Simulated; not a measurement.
# C2PtRb2Ag2AsKO4, PBE: a self-consistent calculation at fixed positions

Program: an electronic-structure code (development build), plane waves with its own PAW datasets. The cell is a stack of two films. It was generated, and needn't be a real material.

## Input

Lengths are in Å, energies in eV and positions fractional. Keys for the starting density, mixing and convergence are left out.

```yaml
crystal:
  lattice:
    - [5.098603, 0.00106, 0.02245]
    - [-0.426584, -5.613246, 0.151436]
    - [0.040292, -0.27334, 10.044891]
  atoms:
    - { symbol: C, position: [0.71764, 0.20344, 0.39539] }
    - { symbol: C, position: [0.957267, 0.209179, 0.394091] }
    - { symbol: Pt, position: [0.334952, 0.206766, 0.393595] }
    - { symbol: Rb, position: [0.616707, 0.202913, 0.078512] }
    - { symbol: Rb, position: [0.050548, 0.701216, 0.24259] }
    - { symbol: Ag, position: [0.213567, 0.235377, 0.795331] }
    - { symbol: Ag, position: [0.707972, 0.737969, 0.799289] }
    - { symbol: As, position: [0.70141, 0.23658, 0.577188] }
    - { symbol: K, position: [0.204652, 0.739355, 0.575735] }
    - { symbol: O, position: [0.405543, 0.2736, 0.575308] }
    - { symbol: O, position: [0.832355, 0.371704, 0.72624] }
    - { symbol: O, position: [0.737925, 0.933916, 0.579987] }
    - { symbol: O, position: [0.33853, 0.864787, 0.874485] }
kpoints:
  mp_grid: { grid: [4, 3, 2], shift: [0.5, 0.5, 0.0] }
magnetization:
  spin_polarized: false
scf:
  occupations: { method: fermi_dirac }
  lower_state_search: "off"
hamiltonian:
  pseudopotentials: { kind: paw }
  xc: pbe
basis:
  ecutwfc: 420
```

## Result

- Free energy: -43394.9079 eV per cell, -3338.0698 eV per atom (its zero depends on the PAW datasets)
- Energy extrapolated to zero smearing: -43394.8952 eV per cell
- Valence electrons: 130
- k-points at the start of the run: 12
- Spin: not polarised

Electrons near each atom are the smooth valence density's integral over a sphere (radii in Å: C 1.06, Pt 1.40, Rb 1.40, Ag 1.40, As 1.40, K 1.40, O 0.95). The spheres may overlap, only waves up to 11 Å⁻¹ are summed, and the values aren't ionic charges.

| Atom | Electrons |
|---|---|
| C 1 | 4.75 |
| C 2 | 4.52 |
| Pt 3 | 17.64 |
| Rb 4 | 7.45 |
| Rb 5 | 7.45 |
| Ag 6 | 17.91 |
| Ag 7 | 17.91 |
| As 8 | 16.75 |
| K 9 | 7.86 |
| O 10 | 6.07 |
| O 11 | 5.60 |
| O 12 | 5.72 |
| O 13 | 5.41 |

Long-wave Fourier components of the smooth valence density, as the integral over the cell of the density times exp(-iG·r), in electrons:

| h k l | d, Å | Re | Im |
|---|---|---|---|
| 0 0 1 | 10.033 | -28.3 | 33.6 |
| 0 1 0 | 5.607 | 11.2 | -30.1 |
| 1 0 0 | 5.084 | -11.3 | 0.97 |
| 0 0 2 | 5.017 | -12.8 | 12.2 |
| 0 1 1 | 5.012 | -8.84 | 21.5 |
| 0 1 -1 | 4.785 | 0.81 | 23.5 |
| 1 0 1 | 4.558 | -6.88 | -3.80 |
| 1 0 -1 | 4.512 | 13.2 | 3.26 |
| 1 -1 0 | 3.918 | 5.43 | -13.7 |
| 0 1 2 | 3.844 | 10.9 | -8.14 |
| 1 -1 -1 | 3.685 | 17.9 | -9.34 |
| 0 1 -2 | 3.641 | 7.42 | -16.5 |
| 1 1 0 | 3.631 | -19.0 | 8.22 |
| 1 -1 1 | 3.615 | -3.96 | 20.1 |

This state isn't known to be the ground state.
